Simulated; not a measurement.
# F8Fe2Mo2, PBEsol: a self-consistent calculation at fixed positions

Program: an electronic-structure code (development build), plane waves with its own PAW datasets. The cell is a known structure type with other elements put in, then strained and with its atoms displaced. It was generated, and needn't be a real material.

## Input

Lengths are in Å, energies in eV and positions fractional. Keys for the starting density, mixing and convergence are left out.

```yaml
crystal:
  lattice:
    - [-5.489126, 0.089154, 0.091108]
    - [-0.066215, 0.063224, 3.877909]
    - [-0.146751, 7.024356, 2.049843]
  atoms:
    - { symbol: F, position: [0.986491, 0.043811, 0.86635] }
    - { symbol: F, position: [0.481866, 0.889615, 0.155795] }
    - { symbol: F, position: [0.250808, 0.645336, 0.66537] }
    - { symbol: F, position: [0.81847, 0.295566, 0.333892] }
    - { symbol: Fe, position: [0.991689, 0.571449, 0.837357] }
    - { symbol: Fe, position: [0.524742, 0.4213, 0.172525] }
    - { symbol: Mo, position: [0.568845, 0.141542, 0.695957] }
    - { symbol: Mo, position: [0.029383, 0.862112, 0.331586] }
    - { symbol: F, position: [0.845685, 0.728311, 0.592382] }
    - { symbol: F, position: [0.342803, 0.312519, 0.377499] }
    - { symbol: F, position: [0.154586, 0.448307, 0.078527] }
    - { symbol: F, position: [0.681052, 0.529483, 0.928477] }
kpoints:
  mp_grid: { grid: [4, 5, 3], shift: [0.0, 0.5, 0.5] }
magnetization:
  spin_polarized: false
scf:
  occupations: { method: fermi_dirac, width: 0.0699 }
  lower_state_search: "off"
hamiltonian:
  pseudopotentials: { kind: paw }
  xc: pbesol
basis:
  ecutwfc: 420
```

## Result

- Free energy: -25082.5183 eV per cell, -2090.2099 eV per atom (its zero depends on the PAW datasets)
- Energy extrapolated to zero smearing: -25082.3008 eV per cell
- Valence electrons: 116
- k-points at the start of the run: 31
- Spin: not polarised

Electrons near each atom are the smooth valence density's integral over a sphere (radii in Å: F 0.96, Fe 1.40, Mo 1.40). The spheres may overlap, only waves up to 11 Å⁻¹ are summed, and the values aren't ionic charges.

| Atom | Electrons |
|---|---|
| F 1 | 6.70 |
| F 2 | 6.72 |
| F 3 | 6.68 |
| F 4 | 6.70 |
| Fe 5 | 16.95 |
| Fe 6 | 16.92 |
| Mo 7 | 12.06 |
| Mo 8 | 12.32 |
| F 9 | 6.73 |
| F 10 | 6.74 |
| F 11 | 6.68 |
| F 12 | 6.77 |

Long-wave Fourier components of the smooth valence density, as its integral over the cell times exp(-iG·r), in electrons:

| h k l | d, Å | Re | Im |
|---|---|---|---|
| 0 0 1 | 6.987 | 7.59 | -1.41 |
| 1 0 0 | 5.485 | 4.71 | 5.22 |
| 1 0 1 | 4.382 | -7.76 | 15.7 |
| 1 0 -1 | 4.249 | 4.98 | -13.5 |
| 0 1 1 | 3.764 | -24.9 | -0.68 |
| 0 1 0 | 3.704 | -20.1 | 0.14 |
| 0 0 2 | 3.494 | -23.0 | 3.26 |
| 1 1 1 | 3.164 | -8.31 | -27.7 |
| 1 1 0 | 3.103 | 3.56 | 20.7 |
| 1 -1 -1 | 3.047 | -0.93 | 21.2 |
| 1 -1 0 | 3.037 | -2.17 | -17.4 |
| 0 1 2 | 3.026 | 0.60 | 5.47 |
| 1 0 2 | 2.990 | -0.37 | 31.9 |
| 0 1 -1 | 2.934 | -2.78 | -1.33 |

This state isn't known to be the ground state.
